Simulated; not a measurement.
# Cl6Sc2, a composed functional: a self-consistent calculation at fixed positions

Program: an electronic-structure code (development build), plane waves with its own PAW datasets. The cell is strained, with displaced atoms. It was generated, and needn't be a real material.

## Input

Lengths are in Å, energies in eV and positions fractional. Keys for the starting density, mixing and convergence are left out.

```yaml
crystal:
  lattice:
    - [3.222768, 5.573979, 0.000554]
    - [-3.219709, 5.572213, 0.005718]
    - [-0.005814, -3.712036, 5.983077]
  atoms:
    - { symbol: Cl, position: [0.112858, 0.361621, 0.238851] }
    - { symbol: Cl, position: [0.769539, 0.098542, 0.268164] }
    - { symbol: Cl, position: [0.440025, 0.748605, 0.264114] }
    - { symbol: Cl, position: [0.901044, 0.579035, 0.748303] }
    - { symbol: Cl, position: [0.285532, 0.909548, 0.757815] }
    - { symbol: Cl, position: [0.628096, 0.246049, 0.770244] }
    - { symbol: Sc, position: [0.287558, 0.365812, 0.002009] }
    - { symbol: Sc, position: [0.67891, 0.67044, 0.003087] }
kpoints:
  mp_grid: { grid: [2, 2, 2], shift: [0, 0, 0] }
magnetization:
  spin_polarized: false
scf:
  occupations: { method: gaussian, width: 0.1318 }
hamiltonian:
  pseudopotentials: { kind: paw }
  xc: { exchange: pbe, correlation: pbe, exx: { coeff: 0.376 } }
basis:
  ecutwfc: 420
```

## Result

The hybrid ran on the mesh above. Its free energy and density were then corrected to a 4×4×3 mesh, by adding the change that a PBE run showed between the two meshes.

- Free energy: -10774.7245 eV per cell, -1346.8406 eV per atom (its zero depends on the PAW datasets)
- Valence electrons: 64
- k-points at the start of the run: 8
- Spin: not polarised

Electrons near each atom are the smooth valence density's integral over a sphere (radii in Å: Cl 1.28, Sc 1.40). The spheres may overlap, only waves up to 11 Å⁻¹ are summed, and the values aren't ionic charges.

| Atom | Electrons |
|---|---|
| Cl 1 | 6.23 |
| Cl 2 | 6.19 |
| Cl 3 | 6.22 |
| Cl 4 | 6.27 |
| Cl 5 | 6.24 |
| Cl 6 | 6.21 |
| Sc 7 | 9.21 |
| Sc 8 | 9.22 |

Long-wave Fourier components of the smooth valence density, as the integral over the cell of the density times exp(-iG·r), in electrons:

| h k l | d, Å | Re | Im |
|---|---|---|---|
| 0 0 1 | 5.985 | 18.1 | -0.32 |
| 0 1 0 | 5.329 | -8.82 | -0.83 |
| 1 0 0 | 5.327 | -6.61 | 1.20 |
| 1 1 -1 | 5.321 | -10.3 | 0.13 |
| 1 0 -1 | 4.740 | -3.43 | -0.83 |
| 1 1 0 | 4.737 | -8.59 | -3.64 |
| 0 1 -1 | 4.733 | -7.82 | 0.89 |
| 0 1 1 | 3.500 | -9.65 | -0.51 |
| 1 0 1 | 3.496 | -5.86 | -0.96 |
| 1 1 -2 | 3.494 | -7.68 | 0.39 |
| 1 -1 0 | 3.221 | 1.62 | 4.80 |
| 2 1 -1 | 3.219 | 1.22 | 3.07 |
| 1 2 -1 | 3.218 | 0.72 | -1.83 |
| 1 0 -2 | 3.021 | -2.37 | 0.03 |

This state isn't known to be the ground state.
